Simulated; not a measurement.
# C2H5F, a composed functional: a self-consistent calculation at fixed positions

Program: an electronic-structure code (development build), plane waves with its own PAW datasets. The system is an isolated atom, molecule or cluster in a periodic box.

## Input

Lengths are in Å, energies in eV and positions fractional. Keys for the starting density, mixing and convergence are left out.

```yaml
crystal:
  lattice:
    - [11.028152, 0.0, 0.0]
    - [0.0, 10.192403, 0.0]
    - [0.0, 0.0, 10.273317]
  atoms:
    - { symbol: C, position: [0.56716357, 0.501722018, 0.491555527] }
    - { symbol: C, position: [0.417509502, 0.470849646, 0.490431265] }
    - { symbol: H, position: [0.590328002, 0.488911459, 0.591710388] }
    - { symbol: H, position: [0.591691049, 0.588469095, 0.462844067] }
    - { symbol: F, position: [0.61965625, 0.411530905, 0.418988199] }
    - { symbol: H, position: [0.39110274, 0.425943821, 0.408289612] }
    - { symbol: H, position: [0.405791123, 0.418732384, 0.588389668] }
    - { symbol: H, position: [0.38034375, 0.577714877, 0.492261503] }
kpoints:
  mp_grid: { grid: [1, 1, 1], shift: [0, 0, 0] }
magnetization:
  spin_polarized: false
scf:
  occupations: { method: fermi_dirac, width: 0.0446 }
hamiltonian:
  pseudopotentials: { kind: paw }
  xc:
    exchange: pbe
    correlation: pbe
    exx: { coeff: 0.247, omega: 0.193 }
basis:
  ecutwfc: 420
```

## Result

- Free energy: -1389.1992 eV per cell, -173.6499 eV per atom (its zero depends on the PAW datasets)
- Valence electrons: 20
- k-points at the start of the run: 1
- Spin: not polarised

Electrons near each atom are the smooth valence density's integral over a sphere (radii in Å: C 1.06, H 0.66, F 0.96). The spheres may overlap, only waves up to 11 Å⁻¹ are summed, and the values aren't ionic charges.

| Atom | Electrons |
|---|---|
| C 1 | 5.10 |
| C 2 | 4.44 |
| H 3 | 0.93 |
| H 4 | 1.07 |
| F 5 | 6.93 |
| H 6 | 0.99 |
| H 7 | 0.81 |
| H 8 | 0.80 |

Long-wave Fourier components of the smooth valence density, as its integral over the cell times exp(-iG·r), in electrons:

| h k l | d, Å | Re | Im |
|---|---|---|---|
| 1 0 0 | 11.028 | -15.7 | 3.64 |
| 0 0 1 | 10.273 | -17.9 | -3.61 |
| 0 1 0 | 10.192 | -17.7 | -4.38 |
| 1 0 1 | 7.517 | 16.2 | -0.46 |
| 1 0 -1 | 7.517 | 12.1 | -5.62 |
| 1 1 0 | 7.485 | 15.6 | 0.21 |
| 1 -1 0 | 7.485 | 12.2 | -6.21 |
| 0 1 1 | 7.236 | 14.3 | 6.65 |
| 0 1 -1 | 7.236 | 17.5 | 0.70 |
| 1 1 1 | 6.050 | -14.5 | -3.43 |
| 1 1 -1 | 6.050 | -13.5 | 3.03 |
| 1 -1 1 | 6.050 | -13.9 | 4.18 |
| 1 -1 -1 | 6.050 | -8.36 | 6.22 |
| 2 0 0 | 5.514 | 5.63 | -5.14 |

This state isn't known to be the ground state.
